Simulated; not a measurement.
# Pb, r2SCAN: a self-consistent calculation at fixed positions

Program: an electronic-structure code (development build), plane waves with its own PAW datasets. The system is an isolated atom, molecule or cluster in a periodic box.

## Input

Lengths are in Å, energies in eV and positions fractional. Keys for the starting density, mixing and convergence are left out.

```yaml
crystal:
  lattice:
    - [11.927244, 0.0, 0.0]
    - [0.0, 10.963305, 0.0]
    - [0.0, 0.0, 9.052238]
  atoms:
    - { symbol: Pb, position: [0.496974, 0.676261, 0.207212] }
kpoints:
  mp_grid: { grid: [1, 1, 1], shift: [0.0, 0.0, 0.0] }
magnetization:
  spin_polarized: false
scf:
  occupations: { method: fermi_dirac }
  lower_state_search: "off"
hamiltonian:
  pseudopotentials: { kind: paw }
  xc: r2scan
basis:
  ecutwfc: 500
```

## Result

- Free energy: -11917.3123 eV per cell, -11917.3123 eV per atom (its zero depends on the PAW datasets)
- Energy extrapolated to zero smearing: -11917.1216 eV per cell
- Valence electrons: 14
- k-points at the start of the run: 1
- Spin: not polarised

Electrons near each atom are the smooth valence density's integral over a sphere (radii in Å: Pb 1.40). The spheres may overlap, only waves up to 11 Å⁻¹ are summed, and the values aren't ionic charges.

| Atom | Electrons |
|---|---|
| Pb 1 | 11.84 |

Long-wave Fourier components of the smooth valence density, as its integral over the cell times exp(-iG·r), in electrons:

| h k l | d, Å | Re | Im |
|---|---|---|---|
| 1 0 0 | 11.927 | -13.3 | -0.25 |
| 0 1 0 | 10.963 | -5.89 | 11.8 |
| 0 0 1 | 9.052 | 3.41 | -12.4 |
| 1 1 0 | 8.072 | 5.82 | -11.1 |
| 1 -1 0 | 8.072 | 5.39 | 11.3 |
| 1 0 1 | 7.211 | -3.48 | 11.7 |
| 1 0 -1 | 7.211 | -3.03 | -11.9 |
| 0 1 1 | 6.980 | 9.03 | 8.11 |
| 0 1 -1 | 6.980 | -11.9 | -2.35 |
| 1 1 1 | 6.024 | -8.48 | -7.92 |
| 1 1 -1 | 6.024 | 11.3 | 2.46 |
| 1 -1 1 | 6.024 | 11.4 | -2.03 |
| 1 -1 -1 | 6.024 | -8.77 | 7.59 |
| 2 0 0 | 5.964 | 11.5 | 0.44 |

This state isn't known to be the ground state.
